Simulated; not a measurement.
# Li2Cl8Bi2, r2SCAN: a self-consistent calculation at fixed positions

Program: an electronic-structure code (development build), plane waves with its own PAW datasets. The cell is a known structure type with other elements put in, at an estimated volume. It was generated, and needn't be a real material.

## Input

Lengths are in Å, energies in eV and positions fractional. Keys for the starting density, mixing and convergence are left out.

```yaml
crystal:
  lattice:
    - [0.0, 6.418853, 0.0]
    - [6.418853, 0.0, 0.0]
    - [3.209426, 3.209426, -6.536543]
  atoms:
    - { symbol: Li, position: [0.375, 0.125, 0.75] }
    - { symbol: Li, position: [0.625, 0.875, 0.25] }
    - { symbol: Cl, position: [0.8758, 0.6733, 0.0894] }
    - { symbol: Cl, position: [0.1733, 0.0348, 0.5894] }
    - { symbol: Cl, position: [0.5348, 0.2373, 0.0894] }
    - { symbol: Cl, position: [0.7373, 0.3758, 0.5894] }
    - { symbol: Cl, position: [0.1242, 0.3267, 0.9106] }
    - { symbol: Cl, position: [0.8267, 0.9652, 0.4106] }
    - { symbol: Cl, position: [0.4652, 0.7627, 0.9106] }
    - { symbol: Cl, position: [0.2627, 0.6242, 0.4106] }
    - { symbol: Bi, position: [0.875, 0.625, 0.75] }
    - { symbol: Bi, position: [0.125, 0.375, 0.25] }
kpoints:
  mp_grid: { grid: [3, 3, 3], shift: [0.0, 0.0, 0.5] }
magnetization:
  spin_polarized: false
scf:
  occupations: { method: fermi_dirac }
  lower_state_search: "off"
hamiltonian:
  pseudopotentials: { kind: paw }
  xc: r2scan
basis:
  ecutwfc: 500
```

## Result

- Free energy: -33917.5679 eV per cell, -2826.4640 eV per atom (its zero depends on the PAW datasets)
- Energy extrapolated to zero smearing: -33917.5679 eV per cell
- Valence electrons: 92
- k-points at the start of the run: 6
- Spin: not polarised

Electrons near each atom are the smooth valence density's integral over a sphere (radii in Å: Li 1.40, Cl 1.28, Bi 1.40). The spheres may overlap, only waves up to 11 Å⁻¹ are summed, and the values aren't ionic charges.

| Atom | Electrons |
|---|---|
| Li 1 | 2.84 |
| Li 2 | 2.84 |
| Cl 3 | 6.26 |
| Cl 4 | 6.26 |
| Cl 5 | 6.26 |
| Cl 6 | 6.26 |
| Cl 7 | 6.26 |
| Cl 8 | 6.26 |
| Cl 9 | 6.26 |
| Cl 10 | 6.26 |
| Bi 11 | 12.48 |
| Bi 12 | 12.48 |

Long-wave Fourier components of the smooth valence density, as its integral over the cell times exp(-iG·r), in electrons:

| h k l | d, Å | Re | Im |
|---|---|---|---|
| 0 1 0 | 5.762 | -14.9 | 0.00 |
| 0 1 1 | 5.762 | -14.9 | 0.00 |
| 1 0 0 | 5.762 | 14.9 | 0.00 |
| 1 0 1 | 5.762 | -14.9 | 0.00 |
| 1 1 0 | 3.728 | -20.9 | 0.00 |
| 1 -1 -1 | 3.728 | -20.9 | 0.00 |
| 1 1 2 | 3.728 | 20.9 | 0.00 |
| 1 -1 1 | 3.728 | 20.9 | 0.00 |
| 0 1 2 | 3.605 | 1.51 | 0.00 |
| 1 0 2 | 3.605 | -1.51 | 0.00 |
| 0 1 -1 | 3.605 | 1.51 | 0.00 |
| 1 0 -1 | 3.605 | 1.51 | 0.00 |
| 0 0 2 | 3.268 | -7.13 | 0.00 |
| 0 2 1 | 3.209 | -2.14 | 0.00 |

This state isn't known to be the ground state.
